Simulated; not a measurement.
# SrPt3Al2, PBE with spin-orbit coupling: a self-consistent calculation at fixed positions

Program: an electronic-structure code (development build), plane waves with its own PAW datasets. The cell is strained, with displaced atoms. It was generated, and needn't be a real material.

## Input

Lengths are in Å, energies in eV and positions fractional. Keys for the starting density, mixing and convergence are left out.

```yaml
crystal:
  lattice:
    - [5.782971, -0.120128, 0.15931]
    - [-2.995519, 5.120262, -0.02135]
    - [0.109544, 0.046294, 3.891691]
  atoms:
    - { symbol: Sr, position: [0.012418, 0.068522, 0.031787] }
    - { symbol: Pt, position: [0.442548, 0.994216, 0.466566] }
    - { symbol: Pt, position: [0.471271, 0.432635, 0.57763] }
    - { symbol: Pt, position: [0.999156, 0.520381, 0.479447] }
    - { symbol: Al, position: [0.713676, 0.272505, 0.934053] }
    - { symbol: Al, position: [0.268279, 0.65079, 0.021186] }
kpoints:
  mp_grid: { grid: [4, 4, 5], shift: [0.5, 0.5, 0.5] }
magnetization:
  noncollinear: true
  spin_orbit: true
scf:
  occupations: { method: fermi_dirac, width: 0.1286 }
hamiltonian:
  pseudopotentials: { kind: paw_fr }
  xc: pbe
basis:
  ecutwfc: 420
```

## Result

- Free energy: -42295.3080 eV per cell, -7049.2180 eV per atom (its zero depends on the PAW datasets)
- Energy extrapolated to zero smearing: -42295.2370 eV per cell
- Valence electrons: 70
- k-points at the start of the run: 40
- Spin: spinor wavefunctions, with every site's spin moment under 0.01 μB

Electrons near each atom are the smooth valence density's integral over a sphere (radii in Å: Sr 1.40, Pt 1.40, Al 1.40). The spheres may overlap, only waves up to 11 Å⁻¹ are summed, and the values aren't ionic charges.

| Atom | Electrons |
|---|---|
| Sr 1 | 8.18 |
| Pt 2 | 17.19 |
| Pt 3 | 17.00 |
| Pt 4 | 17.35 |
| Al 5 | 2.75 |
| Al 6 | 2.79 |

Long-wave Fourier components of the smooth valence density, as its integral over the cell times exp(-iG·r), in electrons:

| h k l | d, Å | Re | Im |
|---|---|---|---|
| 1 -1 0 | 5.107 | -10.5 | -7.32 |
| 0 1 0 | 5.056 | -8.21 | -7.05 |
| 1 0 0 | 4.924 | -7.06 | -8.44 |
| 0 0 1 | 3.886 | -29.6 | 0.86 |
| 1 -1 1 | 3.150 | 16.3 | 17.1 |
| 1 0 1 | 3.144 | 13.2 | -0.34 |
| 0 1 1 | 3.119 | 15.4 | -6.43 |
| 0 1 -1 | 3.044 | 10.3 | 6.72 |
| 1 -1 -1 | 3.039 | 14.2 | 1.28 |
| 1 -2 0 | 2.966 | -4.53 | 9.20 |
| 1 0 -1 | 2.965 | 13.0 | 10.2 |
| 2 -1 0 | 2.886 | -8.07 | 6.90 |
| 1 1 0 | 2.858 | -6.94 | 1.26 |
| 2 -2 0 | 2.554 | 27.1 | 5.79 |

This state isn't known to be the ground state.
